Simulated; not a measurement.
# Tl6I2H2, r2SCAN: a self-consistent calculation at fixed positions

Program: an electronic-structure code (development build), plane waves with its own PAW datasets. The cell is a known structure type with other elements put in, at an estimated volume. It was generated, and needn't be a real material.

## Input

Lengths are in Å, energies in eV and positions fractional. Keys for the starting density, mixing and convergence are left out.

```yaml
crystal:
  lattice:
    - [3.545109, 6.140308, 0.0]
    - [-3.545109, 6.140308, 0.0]
    - [0.0, 0.0, 6.309632]
  atoms:
    - { symbol: Tl, position: [0.16078, 0.16078, 0.25] }
    - { symbol: Tl, position: [0.83922, 0.32156, 0.75] }
    - { symbol: Tl, position: [0.67844, 0.16078, 0.25] }
    - { symbol: Tl, position: [0.83922, 0.83922, 0.75] }
    - { symbol: Tl, position: [0.16078, 0.67844, 0.25] }
    - { symbol: Tl, position: [0.32156, 0.83922, 0.75] }
    - { symbol: I, position: [0.66667, 0.66666, 0.25] }
    - { symbol: I, position: [0.33333, 0.33334, 0.75] }
    - { symbol: H, position: [0.0, 0.0, 0.0] }
    - { symbol: H, position: [0.0, 0.0, 0.5] }
kpoints:
  mp_grid: { grid: [3, 3, 3], shift: [0.0, 0.0, 0.0] }
magnetization:
  spin_polarized: false
scf:
  occupations: { method: gaussian, width: 0.0136 }
  lower_state_search: "off"
hamiltonian:
  pseudopotentials: { kind: paw }
  xc: r2scan
basis:
  ecutwfc: 500
```

## Result

- Free energy: -83839.5373 eV per cell, -8383.9537 eV per atom (its zero depends on the PAW datasets)
- Energy extrapolated to zero smearing: -83839.5373 eV per cell
- Valence electrons: 114
- k-points at the start of the run: 6
- Spin: not polarised

Electrons near each atom are the smooth valence density's integral over a sphere (radii in Å: Tl 1.40, I 1.40, H 0.66). The spheres may overlap, only waves up to 11 Å⁻¹ are summed, and the values aren't ionic charges.

| Atom | Electrons |
|---|---|
| Tl 1 | 11.21 |
| Tl 2 | 11.21 |
| Tl 3 | 11.21 |
| Tl 4 | 11.21 |
| Tl 5 | 11.21 |
| Tl 6 | 11.21 |
| I 7 | 15.08 |
| I 8 | 15.08 |
| H 9 | 0.59 |
| H 10 | 0.59 |

Long-wave Fourier components of the smooth valence density, as its integral over the cell times exp(-iG·r), in electrons:

| h k l | d, Å | Re | Im |
|---|---|---|---|
| 0 1 0 | 6.140 | 0.77 | 0.00 |
| 1 1 0 | 6.140 | 0.77 | 0.00 |
| 1 0 0 | 6.140 | 0.77 | 0.00 |
| 0 1 1 | 4.401 | 7.68 | 0.00 |
| 0 1 -1 | 4.401 | -7.68 | 0.00 |
| 1 1 1 | 4.401 | -7.68 | 0.00 |
| 1 1 -1 | 4.401 | 7.68 | 0.00 |
| 1 0 1 | 4.401 | 7.68 | 0.00 |
| 1 0 -1 | 4.401 | -7.68 | 0.00 |
| 1 2 0 | 3.545 | 8.83 | 0.00 |
| 1 -1 0 | 3.545 | 8.83 | 0.00 |
| 2 1 0 | 3.545 | 8.83 | 0.00 |
| 0 0 2 | 3.155 | -63.4 | 0.00 |
| 0 2 0 | 3.070 | -30.0 | 0.00 |

This state isn't known to be the ground state.
